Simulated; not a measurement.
# Ca4Si6Mg2, PBE: a self-consistent calculation at fixed positions

Program: an electronic-structure code (development build), plane waves with its own PAW datasets. The cell is a known structure type with other elements put in, at an estimated volume. It was generated, and needn't be a real material.

## Input

Lengths are in Å, energies in eV and positions fractional. Keys for the starting density, mixing and convergence are left out.

```yaml
crystal:
  lattice:
    - [-4.109385, 7.112227, 0.0]
    - [4.109385, 0.0, 4.27297]
    - [4.109385, 7.112227, 0.0]
  atoms:
    - { symbol: Ca, position: [0.24885, 0.4977, 0.75115] }
    - { symbol: Ca, position: [0.75115, 0.5023, 0.24885] }
    - { symbol: Ca, position: [0.25, 0.5, 0.25] }
    - { symbol: Ca, position: [0.75, 0.5, 0.75] }
    - { symbol: Si, position: [0.83667, 0.0, 0.32473] }
    - { symbol: Si, position: [0.16333, 0.0, 0.67527] }
    - { symbol: Si, position: [0.67527, 0.0, 0.16333] }
    - { symbol: Si, position: [0.32473, 0.0, 0.83667] }
    - { symbol: Si, position: [0.1618, 0.0, 0.1618] }
    - { symbol: Si, position: [0.8382, 0.0, 0.8382] }
    - { symbol: Mg, position: [0.66668, 0.0, 0.66668] }
    - { symbol: Mg, position: [0.33332, 0.0, 0.33332] }
kpoints:
  mp_grid: { grid: [4, 4, 4], shift: [0.0, 0.0, 0.0] }
magnetization:
  spin_polarized: false
scf:
  occupations: { method: cold, width: 0.0214 }
  lower_state_search: "off"
hamiltonian:
  pseudopotentials: { kind: paw }
  xc: pbe
basis:
  ecutwfc: 420
```

## Result

- Free energy: -14933.2166 eV per cell, -1244.4347 eV per atom (its zero depends on the PAW datasets)
- Energy extrapolated to zero smearing: -14933.2168 eV per cell
- Valence electrons: 84
- k-points at the start of the run: 18
- Spin: not polarised

Electrons near each atom are the smooth valence density's integral over a sphere (radii in Å: Ca 1.40, Si 1.40, Mg 1.40). The spheres may overlap, only waves up to 11 Å⁻¹ are summed, and the values aren't ionic charges.

| Atom | Electrons |
|---|---|
| Ca 1 | 8.49 |
| Ca 2 | 8.49 |
| Ca 3 | 8.49 |
| Ca 4 | 8.49 |
| Si 5 | 3.54 |
| Si 6 | 3.54 |
| Si 7 | 3.54 |
| Si 8 | 3.54 |
| Si 9 | 3.53 |
| Si 10 | 3.53 |
| Mg 11 | 9.36 |
| Mg 12 | 9.36 |

Long-wave Fourier components of the smooth valence density, as its integral over the cell times exp(-iG·r), in electrons:

| h k l | d, Å | Re | Im |
|---|---|---|---|
| 1 0 1 | 7.112 | -5.24 | 0.00 |
| 0 0 1 | 5.469 | -5.36 | 0.00 |
| 0 1 1 | 5.469 | -5.36 | 0.00 |
| 1 0 0 | 5.469 | -5.36 | 0.00 |
| 1 -1 0 | 5.469 | -5.36 | 0.00 |
| 0 1 0 | 4.273 | 0.66 | 0.00 |
| 1 -1 -1 | 4.109 | 11.9 | 0.00 |
| 1 0 2 | 3.702 | 12.1 | 0.00 |
| 1 1 2 | 3.702 | 12.1 | 0.00 |
| 2 0 1 | 3.702 | 12.1 | 0.00 |
| 2 -1 1 | 3.702 | 12.1 | 0.00 |
| 1 1 1 | 3.663 | -5.70 | 0.00 |
| 1 -1 1 | 3.663 | -5.70 | 0.00 |
| 0 1 2 | 3.558 | 12.8 | 0.00 |

This state isn't known to be the ground state.
